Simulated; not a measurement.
# KO, r2SCAN: a self-consistent calculation at fixed positions

Program: an electronic-structure code (development build), plane waves with its own PAW datasets. The cell is a known structure type with other elements put in, at an estimated volume. It was generated, and needn't be a real material.

## Input

Lengths are in Å, energies in eV and positions fractional. Keys for the starting density, mixing and convergence are left out.

```yaml
crystal:
  lattice:
    - [0.0, 2.754551, 2.754551]
    - [2.754551, 0.0, 2.754551]
    - [2.754551, 2.754551, 0.0]
  atoms:
    - { symbol: K, position: [0.0, 0.0, 0.0] }
    - { symbol: O, position: [0.5, 0.5, 0.5] }
kpoints:
  mp_grid: { grid: [6, 6, 6], shift: [0.0, 0.0, 0.0] }
magnetization:
  spin_polarized: false
scf:
  occupations: { method: fermi_dirac }
  lower_state_search: "off"
hamiltonian:
  pseudopotentials: { kind: paw }
  xc: r2scan
basis:
  ecutwfc: 500
```

## Result

- Free energy: -2109.4361 eV per cell, -1054.7181 eV per atom (its zero depends on the PAW datasets)
- Energy extrapolated to zero smearing: -2109.3343 eV per cell
- Valence electrons: 15
- k-points at the start of the run: 16
- Spin: not polarised

Electrons near each atom are the smooth valence density's integral over a sphere (radii in Å: K 1.40, O 0.95). The spheres may overlap, only waves up to 11 Å⁻¹ are summed, and the values aren't ionic charges.

| Atom | Electrons |
|---|---|
| K 1 | 7.87 |
| O 2 | 5.37 |

Long-wave Fourier components of the smooth valence density, as the integral over the cell of the density times exp(-iG·r), in electrons:

| h k l | d, Å | Re | Im |
|---|---|---|---|
| 0 0 1 | 3.181 | 0.69 | 0.00 |
| 0 1 0 | 3.181 | 0.69 | 0.00 |
| 1 0 0 | 3.181 | 0.69 | 0.00 |
| 1 1 1 | 3.181 | 0.69 | 0.00 |
| 0 1 1 | 2.755 | 8.86 | 0.00 |
| 1 0 1 | 2.755 | 8.86 | 0.00 |
| 1 1 0 | 2.755 | 8.86 | 0.00 |
| 0 1 -1 | 1.948 | 5.58 | 0.00 |
| 1 0 -1 | 1.948 | 5.58 | 0.00 |
| 1 1 2 | 1.948 | 5.58 | 0.00 |
| 1 2 1 | 1.948 | 5.58 | 0.00 |
| 1 -1 0 | 1.948 | 5.58 | 0.00 |
| 2 1 1 | 1.948 | 5.58 | 0.00 |
| 0 1 2 | 1.661 | -0.23 | 0.00 |

This state isn't known to be the ground state.
